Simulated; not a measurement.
# Se4Pd2O10, r2SCAN +U: a self-consistent calculation at fixed positions

Program: an electronic-structure code (development build), plane waves with its own PAW datasets. The cell is strained, with displaced atoms. It was generated, and needn't be a real material.

## Input

Lengths are in Å, energies in eV and positions fractional. Keys for the starting density, mixing and convergence are left out.

```yaml
crystal:
  lattice:
    - [-0.034517, 5.604905, 0.024681]
    - [6.095629, -2.840382, -0.046129]
    - [2.243424, -0.04423, -6.902235]
  atoms:
    - { symbol: Se, position: [0.453319, 0.721895, 0.328882] }
    - { symbol: Se, position: [0.726229, 0.284248, 0.183318] }
    - { symbol: Se, position: [0.556513, 0.266167, 0.688619] }
    - { symbol: Se, position: [0.279772, 0.716059, 0.826468] }
    - { symbol: Pd, position: [0.992392, 0.009993, 0.503651] }
    - { symbol: Pd, position: [0.00031, 0.997354, 0.998623] }
    - { symbol: O, position: [0.643482, 0.751612, 0.495183] }
    - { symbol: O, position: [0.903233, 0.261858, 0.989239] }
    - { symbol: O, position: [0.369498, 0.256036, 0.49224] }
    - { symbol: O, position: [0.106148, 0.743484, 0.99587] }
    - { symbol: O, position: [0.453972, 0.005474, 0.245477] }
    - { symbol: O, position: [0.566479, 0.007938, 0.735476] }
    - { symbol: O, position: [0.639229, 0.740557, 0.131733] }
    - { symbol: O, position: [0.88493, 0.249817, 0.370197] }
    - { symbol: O, position: [0.34583, 0.237433, 0.879806] }
    - { symbol: O, position: [0.100103, 0.742147, 0.634304] }
kpoints:
  mp_grid: { grid: [4, 3, 3], shift: [0.0, 0.0, 0.0] }
magnetization:
  spin_polarized: false
scf:
  occupations: { method: gaussian, width: 0.2647 }
  lower_state_search: "off"
hamiltonian:
  pseudopotentials: { kind: paw }
  xc: r2scan
  hubbard:
    projectors: all-electron-ortho-atomic
    sites: [{ species: Pd, l: d, u_eff: 3.54 }]
basis:
  ecutwfc: 500
```

## Result

- Free energy: -41551.8730 eV per cell, -2596.9921 eV per atom (its zero depends on the PAW datasets)
- Energy extrapolated to zero smearing: -41551.8730 eV per cell
- Valence electrons: 160
- k-points at the start of the run: 19
- Spin: not polarised

Electrons near each atom are the smooth valence density's integral over a sphere (radii in Å: Se 1.40, Pd 1.40, O 0.95). The spheres may overlap, only waves up to 11 Å⁻¹ are summed, and the values aren't ionic charges.

| Atom | Electrons |
|---|---|
| Se 1 | 16.71 |
| Se 2 | 16.47 |
| Se 3 | 16.43 |
| Se 4 | 16.31 |
| Pd 5 | 17.46 |
| Pd 6 | 17.54 |
| O 7 | 5.91 |
| O 8 | 5.67 |
| O 9 | 5.72 |
| O 10 | 5.80 |
| O 11 | 5.80 |
| O 12 | 5.84 |
| O 13 | 5.75 |
| O 14 | 5.89 |
| O 15 | 5.77 |
| O 16 | 5.72 |

Eigenvalues of the Hubbard occupation matrices (for one spin):

- Pd 5 4d: 0.42 0.97 0.99 0.99 0.99
- Pd 6 4d: 0.42 0.97 0.98 0.99 0.99

Long-wave Fourier components of the smooth valence density, as its integral over the cell times exp(-iG·r), in electrons:

| h k l | d, Å | Re | Im |
|---|---|---|---|
| 0 0 1 | 6.889 | 0.23 | 0.67 |
| 0 1 0 | 5.770 | 31.7 | -1.32 |
| 0 1 1 | 5.323 | -1.03 | 2.20 |
| 1 -1 0 | 5.059 | -6.73 | 1.96 |
| 1 0 0 | 5.024 | -6.10 | 2.30 |
| 1 -1 -1 | 4.395 | -32.8 | -1.50 |
| 1 0 1 | 4.334 | 35.8 | -1.27 |
| 0 1 -1 | 3.866 | -1.53 | -1.00 |
| 1 0 -1 | 3.831 | -7.61 | -4.02 |
| 1 -1 1 | 3.821 | 7.84 | -4.29 |
| 0 1 2 | 3.478 | 5.07 | 0.25 |
| 0 0 2 | 3.445 | 5.41 | 2.64 |
| 1 -2 -1 | 3.236 | 20.9 | -2.17 |
| 1 1 1 | 3.193 | -22.5 | 0.07 |

This state isn't known to be the ground state.
